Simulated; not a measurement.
# MnBi2Se4, r2SCAN with spin-orbit coupling: a self-consistent calculation at fixed positions

Program: an electronic-structure code (development build), plane waves with its own PAW datasets. The cell is a known structure type with other elements put in, then strained and with its atoms displaced. It was generated, and needn't be a real material.

## Input

Lengths are in Å, energies in eV and positions fractional. Keys for the starting density, mixing and convergence are left out.

```yaml
crystal:
  lattice:
    - [2.139505, 3.658397, 0.115187]
    - [-2.006662, 3.5817, 0.046295]
    - [0.172502, -2.119996, 12.922536]
  atoms:
    - { symbol: Mn, position: [0.998935, 0.00822, 0.012471], spin: 4.5, spin_axis: [0.01317, -0.16188, 0.98672] }
    - { symbol: Bi, position: [0.427999, 0.430523, 0.274123] }
    - { symbol: Bi, position: [0.576283, 0.60284, 0.745582] }
    - { symbol: Se, position: [0.128133, 0.114593, 0.382638] }
    - { symbol: Se, position: [0.876822, 0.868377, 0.588223] }
    - { symbol: Se, position: [0.280061, 0.287059, 0.883138] }
    - { symbol: Se, position: [0.699386, 0.687114, 0.111028] }
kpoints:
  mp_grid: { grid: [5, 5, 2], shift: [0.0, 0.5, 0.5] }
magnetization:
  noncollinear: true
  spin_orbit: true
scf:
  occupations: { method: gaussian, width: 0.0273 }
hamiltonian:
  pseudopotentials: { kind: paw_fr }
  xc: r2scan
basis:
  ecutwfc: 500
```

## Result

- Free energy: -50559.5231 eV per cell, -7222.7890 eV per atom (its zero depends on the PAW datasets)
- Energy extrapolated to zero smearing: -50559.5231 eV per cell
- Valence electrons: 109
- k-points at the start of the run: 50
- Spin: spinor wavefunctions
- Total spin moment of the cell: about (0.1, -0.8, 4.9) μB

Electrons near each atom are the smooth valence density's integral over a sphere (radii in Å: Mn 1.40, Bi 1.40, Se 1.40). The spheres may overlap, only waves up to 11 Å⁻¹ are summed, and the values aren't ionic charges. The spin moments are the program's own, under a smooth weight round each atom that overlaps its neighbours', so an atom can show some of a neighbour's spin and they needn't add up to the total.

| Atom | Electrons | Spin moment (x, y, z), μB |
|---|---|---|
| Mn 1 | 13.72 | 0.06, -0.68, 4.13 |
| Bi 2 | 12.73 | 0.00, 0.00, 0.02 |
| Bi 3 | 12.62 | 0.00, 0.00, 0.01 |
| Se 4 | 14.96 | 0.00, 0.00, 0.02 |
| Se 5 | 14.74 | 0.00, -0.01, 0.04 |
| Se 6 | 15.03 | 0.00, 0.00, 0.02 |
| Se 7 | 15.07 | 0.00, -0.01, 0.04 |

Long-wave Fourier components of the smooth valence density, as its integral over the cell times exp(-iG·r), in electrons:

| h k l | d, Å | Re | Im |
|---|---|---|---|
| 0 0 1 | 12.962 | 10.7 | -2.79 |
| 0 0 2 | 6.481 | 0.62 | 2.40 |
| 0 0 3 | 4.321 | 12.1 | -1.97 |
| 1 0 0 | 3.652 | 5.57 | -0.37 |
| 1 1 -1 | 3.586 | 2.34 | -0.35 |
| 1 1 0 | 3.583 | 1.06 | -4.67 |
| 1 0 -1 | 3.556 | -2.18 | 0.87 |
| 0 1 0 | 3.524 | 5.26 | 1.30 |
| 0 1 -1 | 3.487 | -2.19 | -1.27 |
| 1 0 1 | 3.476 | -8.37 | -1.17 |
| 1 1 -2 | 3.341 | -8.16 | 5.41 |
| 1 1 1 | 3.335 | -12.3 | -9.41 |
| 0 1 1 | 3.320 | -10.4 | -2.57 |
| 1 0 -2 | 3.243 | -9.67 | 4.79 |

This state isn't known to be the ground state.
